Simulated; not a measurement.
# Tl4O2, r2SCAN: a self-consistent calculation at fixed positions

Program: an electronic-structure code (development build), plane waves with its own PAW datasets. The cell is strained, with displaced atoms. It was generated, and needn't be a real material.

## Input

Lengths are in Å, energies in eV and positions fractional. Keys for the starting density, mixing and convergence are left out.

```yaml
crystal:
  lattice:
    - [1.797168, 2.97341, 0.029265]
    - [-1.742973, 2.942121, -0.020001]
    - [0.158674, -1.952657, 12.640186]
  atoms:
    - { symbol: Tl, position: [0.305343, 0.292388, 0.872035] }
    - { symbol: Tl, position: [0.684936, 0.745516, 0.130471] }
    - { symbol: Tl, position: [0.106527, 0.138308, 0.369618] }
    - { symbol: Tl, position: [0.83039, 0.900628, 0.630696] }
    - { symbol: O, position: [0.424607, 0.381747, 0.243659] }
    - { symbol: O, position: [0.57708, 0.600056, 0.748245] }
kpoints:
  mp_grid: { grid: [6, 6, 2], shift: [0.0, 0.0, 0.0] }
magnetization:
  spin_polarized: false
scf:
  occupations: { method: fermi_dirac, width: 0.0459 }
  lower_state_search: "off"
hamiltonian:
  pseudopotentials: { kind: paw }
  xc: r2scan
basis:
  ecutwfc: 500
```

## Result

- Free energy: -46970.1160 eV per cell, -7828.3527 eV per atom (its zero depends on the PAW datasets)
- Energy extrapolated to zero smearing: -46970.1159 eV per cell
- Valence electrons: 64
- k-points at the start of the run: 40
- Spin: not polarised

Electrons near each atom are the smooth valence density's integral over a sphere (radii in Å: Tl 1.40, O 0.95). The spheres may overlap, only waves up to 11 Å⁻¹ are summed, and the values aren't ionic charges.

| Atom | Electrons |
|---|---|
| Tl 1 | 11.22 |
| Tl 2 | 11.26 |
| Tl 3 | 11.21 |
| Tl 4 | 11.24 |
| O 5 | 5.59 |
| O 6 | 5.58 |

Long-wave Fourier components of the smooth valence density, as the integral over the cell of the density times exp(-iG·r), in electrons:

| h k l | d, Å | Re | Im |
|---|---|---|---|
| 0 0 1 | 12.640 | 0.33 | -0.11 |
| 0 0 2 | 6.320 | -13.9 | -0.59 |
| 0 0 3 | 4.213 | -0.15 | 0.24 |
| 0 0 4 | 3.160 | -19.6 | 1.40 |
| 1 0 0 | 3.057 | -4.36 | 1.70 |
| 1 0 -1 | 3.010 | -7.33 | -0.31 |
| 0 1 0 | 2.998 | 1.00 | -1.40 |
| 0 1 -1 | 2.986 | -5.73 | 1.43 |
| 1 1 -1 | 2.948 | -1.06 | 0.81 |
| 1 0 1 | 2.935 | -11.9 | -2.60 |
| 1 1 0 | 2.923 | -8.72 | 1.15 |
| 0 1 1 | 2.853 | -10.7 | 0.13 |
| 0 1 -2 | 2.822 | -15.1 | 2.47 |
| 1 1 -2 | 2.821 | -9.52 | -1.51 |

This state isn't known to be the ground state.
